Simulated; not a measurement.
# Bi4Zn4, PBE: a self-consistent calculation at fixed positions

Program: an electronic-structure code (development build), plane waves with its own PAW datasets. The cell is strained, with displaced atoms. It was generated, and needn't be a real material.

## Input

Lengths are in Å, energies in eV and positions fractional. Keys for the starting density, mixing and convergence are left out.

```yaml
crystal:
  lattice:
    - [6.703605, 3.980592, 0.018754]
    - [-2.293798, 4.083238, 0.040519]
    - [2.18736, 4.097213, 7.455817]
  atoms:
    - { symbol: Bi, position: [0.477091, 0.818805, 0.377989] }
    - { symbol: Bi, position: [0.988331, 0.331413, 0.373462] }
    - { symbol: Bi, position: [0.380545, 0.062281, 0.883516] }
    - { symbol: Bi, position: [0.888628, 0.559246, 0.88343] }
    - { symbol: Zn, position: [0.180337, 0.506459, 0.986955] }
    - { symbol: Zn, position: [0.671717, 0.011345, 0.995069] }
    - { symbol: Zn, position: [0.083675, 0.743264, 0.50181] }
    - { symbol: Zn, position: [0.578954, 0.247156, 0.498642] }
kpoints:
  mp_grid: { grid: [3, 4, 3], shift: [0.0, 0.5, 0.0] }
magnetization:
  spin_polarized: false
scf:
  occupations: { method: fermi_dirac }
  lower_state_search: "off"
hamiltonian:
  pseudopotentials: { kind: paw }
  xc: pbe
basis:
  ecutwfc: 420
```

## Result

- Free energy: -62860.2932 eV per cell, -7857.5367 eV per atom (its zero depends on the PAW datasets)
- Energy extrapolated to zero smearing: -62860.1781 eV per cell
- Valence electrons: 108
- k-points at the start of the run: 18
- Spin: not polarised

Electrons near each atom are the smooth valence density's integral over a sphere (radii in Å: Bi 1.40, Zn 1.40). The spheres may overlap, only waves up to 11 Å⁻¹ are summed, and the values aren't ionic charges.

| Atom | Electrons |
|---|---|
| Bi 1 | 12.82 |
| Bi 2 | 12.79 |
| Bi 3 | 12.84 |
| Bi 4 | 12.82 |
| Zn 5 | 11.15 |
| Zn 6 | 11.09 |
| Zn 7 | 11.11 |
| Zn 8 | 11.07 |

Long-wave Fourier components of the smooth valence density, as its integral over the cell times exp(-iG·r), in electrons:

| h k l | d, Å | Re | Im |
|---|---|---|---|
| 0 0 1 | 7.425 | 0.86 | 0.36 |
| 1 0 1 | 6.914 | 0.46 | 0.73 |
| 1 0 0 | 6.889 | -0.15 | -1.96 |
| 0 1 1 | 4.487 | 0.65 | -0.86 |
| 0 1 0 | 4.443 | -1.10 | -0.10 |
| 1 0 2 | 4.187 | 0.63 | -0.04 |
| 1 0 -1 | 4.170 | -0.25 | -0.06 |
| 1 1 1 | 4.056 | -35.6 | 0.81 |
| 1 -1 0 | 3.971 | -39.4 | -0.98 |
| 2 0 1 | 3.897 | -42.6 | -0.05 |
| 0 0 2 | 3.713 | 39.3 | 40.3 |
| 1 1 2 | 3.586 | 21.1 | 7.25 |
| 1 1 0 | 3.534 | -22.7 | 9.53 |
| 1 -1 -1 | 3.520 | -19.5 | 7.16 |

This state isn't known to be the ground state.
